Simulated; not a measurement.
# TbSb, PBE: a self-consistent calculation at fixed positions

Program: an electronic-structure code (development build), plane waves with its own PAW datasets. The cell matches entry 1537716 of the Crystallography Open Database, at 0.995 times its volume per atom.

## Input

Lengths are in Å, energies in eV and positions fractional. Keys for the starting density, mixing and convergence are left out.

```yaml
crystal:
  lattice:
    - [0.0, 3.079841, 3.079841]
    - [3.079841, 0.0, 3.079841]
    - [3.079841, 3.079841, 0.0]
  atoms:
    - { symbol: Tb, position: [0.5, 0.5, 0.5] }
    - { symbol: Sb, position: [0.0, 0.0, 0.0] }
kpoints:
  mp_grid: { grid: [5, 5, 5], shift: [0.0, 0.0, 0.0] }
magnetization:
  spin_polarized: false
scf:
  occupations: { method: fermi_dirac }
  lower_state_search: "off"
hamiltonian:
  pseudopotentials: { kind: paw }
  xc: pbe
basis:
  ecutwfc: 420
```

## Result

- Free energy: -16425.2519 eV per cell, -8212.6259 eV per atom (its zero depends on the PAW datasets)
- Energy extrapolated to zero smearing: -16424.8370 eV per cell
- Valence electrons: 34
- k-points at the start of the run: 10
- Spin: not polarised

Electrons near each atom are the smooth valence density's integral over a sphere (radii in Å: Tb 1.40, Sb 1.40). The spheres may overlap, only waves up to 11 Å⁻¹ are summed, and the values aren't ionic charges.

| Atom | Electrons |
|---|---|
| Tb 1 | 16.86 |
| Sb 2 | 13.30 |

Long-wave Fourier components of the smooth valence density, as its integral over the cell times exp(-iG·r), in electrons:

| h k l | d, Å | Re | Im |
|---|---|---|---|
| 1 1 1 | 3.556 | -2.88 | 0.00 |
| 0 0 1 | 3.556 | -2.88 | 0.00 |
| 0 1 0 | 3.556 | -2.88 | 0.00 |
| 1 0 0 | 3.556 | -2.88 | 0.00 |
| 0 1 1 | 3.080 | 20.9 | 0.00 |
| 1 0 1 | 3.080 | 20.9 | 0.00 |
| 1 1 0 | 3.080 | 20.9 | 0.00 |
| 1 1 2 | 2.178 | 15.0 | 0.00 |
| 1 2 1 | 2.178 | 15.0 | 0.00 |
| 1 -1 0 | 2.178 | 15.0 | 0.00 |
| 2 1 1 | 2.178 | 15.0 | 0.00 |
| 0 1 -1 | 2.178 | 15.0 | 0.00 |
| 1 0 -1 | 2.178 | 15.0 | 0.00 |
| 2 2 1 | 1.857 | -1.70 | 0.00 |

This state isn't known to be the ground state.
